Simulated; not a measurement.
# Se2Na2Cu2, r2SCAN +U with spin-orbit coupling: a self-consistent calculation at fixed positions

Program: an electronic-structure code (development build), plane waves with its own PAW datasets. The cell is strained, with displaced atoms. It was generated, and needn't be a real material.

## Input

Lengths are in Å, energies in eV and positions fractional. Keys for the starting density, mixing and convergence are left out.

```yaml
crystal:
  lattice:
    - [4.148467, 0.015457, -0.017572]
    - [0.015457, 4.203041, -0.031057]
    - [-0.029229, -0.051661, 6.973587]
  atoms:
    - { symbol: Se, position: [0.245826, 0.21772, 0.686945] }
    - { symbol: Se, position: [0.715775, 0.772621, 0.302369] }
    - { symbol: Na, position: [0.211965, 0.234048, 0.162557] }
    - { symbol: Na, position: [0.787423, 0.812088, 0.817065] }
    - { symbol: Cu, position: [0.701635, 0.293953, 0.492668], spin: 1, spin_axis: [-0.00419, -0.00741, 0.99996] }
    - { symbol: Cu, position: [0.275144, 0.775815, 0.489933], spin: 1, spin_axis: [-0.00419, -0.00741, 0.99996] }
kpoints:
  mp_grid: { grid: [4, 4, 3], shift: [0.0, 0.0, 0.0] }
magnetization:
  noncollinear: true
  spin_orbit: true
scf:
  occupations: { method: gaussian, width: 0.2384 }
hamiltonian:
  pseudopotentials: { kind: paw_fr }
  xc: r2scan
  hubbard:
    projectors: all-electron-ortho-atomic
    sites: [{ species: Cu, l: d, u_eff: 2.71 }]
basis:
  ecutwfc: 500
```

## Result

- Free energy: -27189.2120 eV per cell, -4531.5353 eV per atom (its zero depends on the PAW datasets)
- Energy extrapolated to zero smearing: -27189.2113 eV per cell
- Valence electrons: 88
- k-points at the start of the run: 48
- Spin: spinor wavefunctions, with every site's spin moment under 0.01 μB

Electrons near each atom are the smooth valence density's integral over a sphere (radii in Å: Se 1.40, Na 1.40, Cu 1.40). The spheres may overlap, only waves up to 11 Å⁻¹ are summed, and the values aren't ionic charges.

| Atom | Electrons |
|---|---|
| Se 1 | 15.23 |
| Se 2 | 15.28 |
| Na 3 | 8.25 |
| Na 4 | 8.27 |
| Cu 5 | 18.64 |
| Cu 6 | 18.77 |

Eigenvalues of the Hubbard occupation matrices (spin and orbital together):

- Cu 5 3d: 0.98 0.98 0.99 0.99 0.99 0.99 0.99 0.99 0.99 0.99
- Cu 6 3d: 0.98 0.98 0.98 0.98 0.99 0.99 0.99 0.99 0.99 0.99

Long-wave Fourier components of the smooth valence density, as the integral over the cell of the density times exp(-iG·r), in electrons:

| h k l | d, Å | Re | Im |
|---|---|---|---|
| 0 0 1 | 6.973 | -38.7 | -1.81 |
| 0 1 0 | 4.203 | 6.23 | 0.02 |
| 1 0 0 | 4.148 | -6.45 | -0.85 |
| 0 1 -1 | 3.623 | -9.02 | -3.22 |
| 1 0 -1 | 3.578 | -0.58 | -2.62 |
| 0 1 1 | 3.576 | 12.3 | 1.87 |
| 1 0 1 | 3.552 | 19.3 | 3.76 |
| 0 0 2 | 3.486 | 4.93 | 1.16 |
| 1 1 0 | 2.963 | -4.62 | -5.80 |
| 1 -1 0 | 2.942 | 7.16 | -4.22 |
| 1 1 -1 | 2.743 | -21.4 | 6.18 |
| 1 -1 1 | 2.715 | 29.0 | 10.1 |
| 1 1 1 | 2.711 | -29.4 | 4.94 |
| 1 -1 -1 | 2.706 | 20.0 | 6.09 |

This state isn't known to be the ground state.
